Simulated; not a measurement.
# Er4As4Te4, r2SCAN: a self-consistent calculation at fixed positions

Program: an electronic-structure code (development build), plane waves with its own PAW datasets. The cell matches entry 4321154 of the Crystallography Open Database, at 1.026 times its volume per atom.

## Input

Lengths are in Å, energies in eV and positions fractional. Keys for the starting density, mixing and convergence are left out.

```yaml
crystal:
  lattice:
    - [7.51128852, 0.0, 0.0]
    - [0.0, 4.04196435, 0.0]
    - [0.0, 0.0, 9.83835787]
  atoms:
    - { symbol: Er, position: [0.23099, 0.25, 0.34094] }
    - { symbol: Er, position: [0.26901, 0.75, 0.84094] }
    - { symbol: Er, position: [0.73099, 0.25, 0.15906] }
    - { symbol: Er, position: [0.76901, 0.75, 0.65906] }
    - { symbol: As, position: [0.09734, 0.25, 0.03964] }
    - { symbol: As, position: [0.40266, 0.75, 0.53964] }
    - { symbol: As, position: [0.59734, 0.25, 0.46036] }
    - { symbol: As, position: [0.90266, 0.75, 0.96036] }
    - { symbol: Te, position: [0.08404, 0.25, 0.64834] }
    - { symbol: Te, position: [0.41596, 0.75, 0.14834] }
    - { symbol: Te, position: [0.58404, 0.25, 0.85166] }
    - { symbol: Te, position: [0.91596, 0.75, 0.35166] }
kpoints:
  mp_grid: { grid: [3, 5, 2], shift: [0.0, 0.5, 0.0] }
magnetization:
  spin_polarized: false
scf:
  occupations: { method: methfessel_paxton, width: 0.0219 }
  lower_state_search: standard
hamiltonian:
  pseudopotentials: { kind: paw }
  xc: r2scan
basis:
  ecutwfc: 500
```

## Result

- Free energy: -95837.6066 eV per cell, -7986.4672 eV per atom (its zero depends on the PAW datasets)
- Energy extrapolated to zero smearing: -95837.6061 eV per cell
- Valence electrons: 212
- k-points at the start of the run: 12
- Spin: not polarised

Electrons near each atom are the smooth valence density's integral over a sphere (radii in Å: Er 1.40, As 1.40, Te 1.40). The spheres may overlap, only waves up to 11 Å⁻¹ are summed, and the values aren't ionic charges.

| Atom | Electrons |
|---|---|
| Er 1 | 19.95 |
| Er 2 | 19.95 |
| Er 3 | 19.95 |
| Er 4 | 19.95 |
| As 5 | 14.02 |
| As 6 | 14.02 |
| As 7 | 14.02 |
| As 8 | 14.02 |
| Te 9 | 14.24 |
| Te 10 | 14.24 |
| Te 11 | 14.24 |
| Te 12 | 14.24 |

Long-wave Fourier components of the smooth valence density, as its integral over the cell times exp(-iG·r), in electrons:

| h k l | d, Å | Re | Im |
|---|---|---|---|
| 1 0 1 | 5.970 | 9.07 | 0.00 |
| 1 0 -1 | 5.970 | 9.07 | 0.00 |
| 0 0 2 | 4.919 | -0.78 | 0.00 |
| 1 0 2 | 4.115 | 26.1 | 0.00 |
| 1 0 -2 | 4.115 | -26.1 | 0.00 |
| 2 0 0 | 3.756 | -26.3 | 0.00 |
| 0 1 1 | 3.739 | -30.6 | 0.00 |
| 0 1 -1 | 3.739 | 30.6 | 0.00 |
| 2 0 1 | 3.509 | 7.13 | 0.00 |
| 2 0 -1 | 3.509 | -7.13 | 0.00 |
| 1 1 1 | 3.347 | 21.6 | 0.00 |
| 1 1 -1 | 3.347 | 21.6 | 0.00 |
| 1 -1 1 | 3.347 | -21.6 | 0.00 |
| 1 -1 -1 | 3.347 | -21.6 | 0.00 |

This state isn't known to be the ground state.
